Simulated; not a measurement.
# Ge4Si4Eu2, PBE +U: a self-consistent calculation at fixed positions

Program: an electronic-structure code (development build), plane waves with its own PAW datasets. The cell is a known structure type with other elements put in, at an estimated volume. It was generated, and needn't be a real material.

## Input

Lengths are in Å, energies in eV and positions fractional. Keys for the starting density, mixing and convergence are left out.

```yaml
crystal:
  lattice:
    - [2.17147145, 6.51441435, -5.29448663]
    - [4.3429429, 0.0, 0.0]
    - [-2.17147145, 2.17147145, 5.29448663]
  atoms:
    - { symbol: Ge, position: [0.307, 0.386, 0.079] }
    - { symbol: Ge, position: [0.807, 0.386, 0.579] }
    - { symbol: Ge, position: [0.193, 0.614, 0.421] }
    - { symbol: Ge, position: [0.693, 0.614, 0.921] }
    - { symbol: Si, position: [0.125, 0.25, 0.625] }
    - { symbol: Si, position: [0.625, 0.25, 0.125] }
    - { symbol: Si, position: [0.375, 0.75, 0.875] }
    - { symbol: Si, position: [0.875, 0.75, 0.375] }
    - { symbol: Eu, position: [0.0, 0.0, 0.0], spin: 7.0 }
    - { symbol: Eu, position: [0.5, 0.0, 0.5], spin: -7.0 }
kpoints:
  mp_grid: { grid: [3, 5, 4], shift: [0.0, 0.5, 0.5] }
magnetization:
  spin_polarized: true
scf:
  occupations: { method: fermi_dirac, width: 0.027 }
hamiltonian:
  pseudopotentials: { kind: paw }
  xc: pbe
  hubbard:
    projectors: all-electron-ortho-atomic
    sites: [{ species: Eu, l: f, u_eff: 6.91 }]
basis:
  ecutwfc: 420
```

## Result

- Free energy: -37255.3076 eV per cell, -3725.5308 eV per atom (its zero depends on the PAW datasets)
- Energy extrapolated to zero smearing: -37255.3016 eV per cell
- Valence electrons: 106
- k-points at the start of the run: 30
- Spin: collinear
- Total spin moment of the cell: about 0.0 μB

Electrons near each atom are the smooth valence density's integral over a sphere (radii in Å: Ge 1.40, Si 1.40, Eu 1.40). The spheres may overlap, only waves up to 11 Å⁻¹ are summed, and the values aren't ionic charges. The spin moments are the program's own, from other spheres that don't overlap.

| Atom | Electrons | Spin moment, μB |
|---|---|---|
| Ge 1 | 13.14 | 0.00 |
| Ge 2 | 13.14 | 0.00 |
| Ge 3 | 13.14 | 0.00 |
| Ge 4 | 13.14 | 0.00 |
| Si 5 | 3.23 | -0.01 |
| Si 6 | 3.23 | 0.01 |
| Si 7 | 3.23 | 0.01 |
| Si 8 | 3.23 | -0.01 |
| Eu 9 | 14.92 | 6.96 |
| Eu 10 | 14.92 | -6.96 |

Long-wave Fourier components of the smooth valence density, as its integral over the cell times exp(-iG·r), in electrons:

| h k l | d, Å | Re | Im |
|---|---|---|---|
| 1 0 -1 | 5.295 | 23.5 | 0.00 |
| 0 1 0 | 4.018 | -9.52 | 0.00 |
| 1 0 1 | 4.018 | -9.49 | 0.00 |
| 1 1 -1 | 4.018 | -9.51 | 0.00 |
| 2 0 0 | 4.018 | -9.49 | 0.00 |
| 1 -1 1 | 3.071 | 54.6 | 0.00 |
| 2 1 0 | 3.071 | 54.6 | 0.00 |
| 0 0 2 | 2.739 | 38.0 | 0.00 |
| 1 -1 -1 | 2.739 | 38.0 | 0.00 |
| 2 1 -2 | 2.739 | 38.0 | 0.00 |
| 3 0 -1 | 2.739 | 38.0 | 0.00 |
| 0 1 -2 | 2.656 | 25.1 | 0.00 |
| 1 1 1 | 2.656 | 25.1 | 0.00 |
| 2 -1 0 | 2.656 | 25.1 | 0.00 |

This state isn't known to be the ground state.
